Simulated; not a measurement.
# YbC, PBE: a self-consistent calculation at fixed positions

Program: an electronic-structure code (development build), plane waves with its own PAW datasets. The cell is a known structure type with other elements put in, at an estimated volume. It was generated, and needn't be a real material.

## Input

Lengths are in Å, energies in eV and positions fractional. Keys for the starting density, mixing and convergence are left out.

```yaml
crystal:
  lattice:
    - [0.0, 2.416274, 2.416274]
    - [2.416274, 0.0, 2.416274]
    - [2.416274, 2.416274, 0.0]
  atoms:
    - { symbol: Yb, position: [0.0, 0.0, 0.0] }
    - { symbol: C, position: [0.5, 0.5, 0.5] }
kpoints:
  mp_grid: { grid: [6, 6, 6], shift: [0.0, 0.0, 0.0] }
magnetization:
  spin_polarized: false
scf:
  occupations: { method: fermi_dirac }
  lower_state_search: "off"
hamiltonian:
  pseudopotentials: { kind: paw }
  xc: pbe
basis:
  ecutwfc: 420
```

## Result

- Free energy: -14045.1778 eV per cell, -7022.5889 eV per atom (its zero depends on the PAW datasets)
- Energy extrapolated to zero smearing: -14045.1110 eV per cell
- Valence electrons: 28
- k-points at the start of the run: 16
- Spin: not polarised

Electrons near each atom are the smooth valence density's integral over a sphere (radii in Å: Yb 1.40, C 1.06). The spheres may overlap, only waves up to 11 Å⁻¹ are summed, and the values aren't ionic charges.

| Atom | Electrons |
|---|---|
| Yb 1 | 22.30 |
| C 2 | 3.66 |

Long-wave Fourier components of the smooth valence density, as its integral over the cell times exp(-iG·r), in electrons:

| h k l | d, Å | Re | Im |
|---|---|---|---|
| 0 0 1 | 2.790 | 13.4 | 0.00 |
| 0 1 0 | 2.790 | 13.4 | 0.00 |
| 1 0 0 | 2.790 | 13.4 | 0.00 |
| 1 1 1 | 2.790 | 13.4 | 0.00 |
| 0 1 1 | 2.416 | 15.8 | 0.00 |
| 1 0 1 | 2.416 | 15.8 | 0.00 |
| 1 1 0 | 2.416 | 15.8 | 0.00 |
| 1 2 1 | 1.709 | 10.4 | 0.00 |
| 2 1 1 | 1.709 | 10.4 | 0.00 |
| 0 1 -1 | 1.709 | 10.4 | 0.00 |
| 1 0 -1 | 1.709 | 10.4 | 0.00 |
| 1 1 2 | 1.709 | 10.4 | 0.00 |
| 1 -1 0 | 1.709 | 10.4 | 0.00 |
| 1 1 -1 | 1.457 | 7.14 | 0.00 |

This state isn't known to be the ground state.
